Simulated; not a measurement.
# Mg2Sn8Li2, r2SCAN: a self-consistent calculation at fixed positions

Program: an electronic-structure code (development build), plane waves with its own PAW datasets. The cell is a known structure type with other elements put in, at an estimated volume. It was generated, and needn't be a real material.

## Input

Lengths are in Å, energies in eV and positions fractional. Keys for the starting density, mixing and convergence are left out.

```yaml
crystal:
  lattice:
    - [0.0, 6.691491, 0.0]
    - [6.691491, 0.0, 0.0]
    - [3.345746, 3.345746, -5.753538]
  atoms:
    - { symbol: Mg, position: [0.25, 0.25, 0.5] }
    - { symbol: Mg, position: [0.75, 0.75, 0.5] }
    - { symbol: Sn, position: [0.70742, 0.5237, 0.26888] }
    - { symbol: Sn, position: [0.5237, 0.0237, 0.26888] }
    - { symbol: Sn, position: [0.0237, 0.20742, 0.26888] }
    - { symbol: Sn, position: [0.20742, 0.70742, 0.26888] }
    - { symbol: Sn, position: [0.79258, 0.29258, 0.73112] }
    - { symbol: Sn, position: [0.9763, 0.79258, 0.73112] }
    - { symbol: Sn, position: [0.4763, 0.9763, 0.73112] }
    - { symbol: Sn, position: [0.29258, 0.4763, 0.73112] }
    - { symbol: Li, position: [0.0, 0.0, 0.0] }
    - { symbol: Li, position: [0.5, 0.5, 0.0] }
kpoints:
  mp_grid: { grid: [3, 3, 3], shift: [0.0, 0.0, 0.0] }
magnetization:
  spin_polarized: false
scf:
  occupations: { method: fermi_dirac, width: 0.0255 }
  lower_state_search: "off"
hamiltonian:
  pseudopotentials: { kind: paw }
  xc: r2scan
basis:
  ecutwfc: 500
```

## Result

- Free energy: -52571.2132 eV per cell, -4380.9344 eV per atom (its zero depends on the PAW datasets)
- Energy extrapolated to zero smearing: -52571.2085 eV per cell
- Valence electrons: 138
- k-points at the start of the run: 6
- Spin: not polarised

Electrons near each atom are the smooth valence density's integral over a sphere (radii in Å: Mg 1.40, Sn 1.40, Li 1.40). The spheres may overlap, only waves up to 11 Å⁻¹ are summed, and the values aren't ionic charges.

| Atom | Electrons |
|---|---|
| Mg 1 | 9.22 |
| Mg 2 | 9.22 |
| Sn 3 | 12.26 |
| Sn 4 | 12.26 |
| Sn 5 | 12.26 |
| Sn 6 | 12.26 |
| Sn 7 | 12.26 |
| Sn 8 | 12.26 |
| Sn 9 | 12.26 |
| Sn 10 | 12.26 |
| Li 11 | 2.79 |
| Li 12 | 2.79 |

Long-wave Fourier components of the smooth valence density, as its integral over the cell times exp(-iG·r), in electrons:

| h k l | d, Å | Re | Im |
|---|---|---|---|
| 0 0 1 | 5.753 | -23.8 | 0.00 |
| 1 1 1 | 4.732 | -4.52 | 0.00 |
| 1 -1 0 | 4.732 | -4.52 | 0.00 |
| 1 1 0 | 3.655 | -8.66 | 0.00 |
| 1 -1 1 | 3.655 | -8.66 | 0.00 |
| 1 1 2 | 3.655 | -8.66 | 0.00 |
| 1 -1 -1 | 3.655 | -8.66 | 0.00 |
| 0 2 1 | 3.346 | -10.0 | 0.00 |
| 2 0 1 | 3.346 | -10.0 | 0.00 |
| 1 2 1 | 2.896 | 32.1 | 0.00 |
| 1 2 2 | 2.896 | 32.1 | 0.00 |
| 1 -2 0 | 2.896 | -32.1 | 0.00 |
| 1 -2 -1 | 2.896 | -32.1 | 0.00 |
| 2 1 1 | 2.896 | -32.1 | 0.00 |

This state isn't known to be the ground state.
